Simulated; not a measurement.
# Si2Cd2Yb3, PBE: a self-consistent calculation at fixed positions

Program: an electronic-structure code (development build), plane waves with its own PAW datasets. The cell is a known structure type with other elements put in, then strained and with its atoms displaced. It was generated, and needn't be a real material.

## Input

Lengths are in Å, energies in eV and positions fractional. Keys for the starting density, mixing and convergence are left out.

```yaml
crystal:
  lattice:
    - [-0.064981, -0.034352, 4.834109]
    - [4.106865, -0.010499, -0.054813]
    - [2.061427, 9.576849, -2.512066]
  atoms:
    - { symbol: Si, position: [0.34164, 0.649985, 0.727237] }
    - { symbol: Si, position: [0.629548, 0.373354, 0.281084] }
    - { symbol: Cd, position: [0.423326, 0.056592, 0.863499] }
    - { symbol: Cd, position: [0.600393, 0.913133, 0.137414] }
    - { symbol: Yb, position: [0.012053, 0.486242, 0.009694] }
    - { symbol: Yb, position: [0.180835, 0.837322, 0.368554] }
    - { symbol: Yb, position: [0.821577, 0.165914, 0.632459] }
kpoints:
  mp_grid: { grid: [4, 5, 2], shift: [0.0, 0.5, 0.5] }
magnetization:
  spin_polarized: false
scf:
  occupations: { method: cold, width: 0.0172 }
  lower_state_search: "off"
hamiltonian:
  pseudopotentials: { kind: paw }
  xc: pbe
basis:
  ecutwfc: 420
```

## Result

- Free energy: -59166.6189 eV per cell, -8452.3741 eV per atom (its zero depends on the PAW datasets)
- Energy extrapolated to zero smearing: -59166.6187 eV per cell
- Valence electrons: 120
- k-points at the start of the run: 20
- Spin: not polarised

Electrons near each atom are the smooth valence density's integral over a sphere (radii in Å: Si 1.40, Cd 1.40, Yb 1.40). The spheres may overlap, only waves up to 11 Å⁻¹ are summed, and the values aren't ionic charges.

| Atom | Electrons |
|---|---|
| Si 1 | 3.32 |
| Si 2 | 3.27 |
| Cd 3 | 19.07 |
| Cd 4 | 19.05 |
| Yb 5 | 21.92 |
| Yb 6 | 21.93 |
| Yb 7 | 21.93 |

Long-wave Fourier components of the smooth valence density, as its integral over the cell times exp(-iG·r), in electrons:

| h k l | d, Å | Re | Im |
|---|---|---|---|
| 0 0 1 | 9.564 | 15.7 | -1.33 |
| 0 0 2 | 4.782 | 6.60 | -2.15 |
| 1 0 -1 | 4.701 | -0.15 | 1.54 |
| 1 0 0 | 4.669 | 5.63 | 0.20 |
| 0 1 0 | 4.019 | 26.3 | 1.08 |
| 0 1 1 | 4.010 | 18.2 | 2.30 |
| 1 0 -2 | 3.878 | -25.3 | 2.26 |
| 1 0 1 | 3.825 | -18.4 | -1.55 |
| 0 1 -1 | 3.461 | -42.0 | -1.75 |
| 0 1 2 | 3.443 | -38.1 | 1.57 |
| 0 0 3 | 3.188 | 21.5 | -3.27 |
| 1 -1 -1 | 3.171 | -8.02 | 7.00 |
| 1 1 0 | 3.088 | -8.34 | -1.27 |
| 1 0 -3 | 3.021 | 58.4 | 1.19 |

This state isn't known to be the ground state.
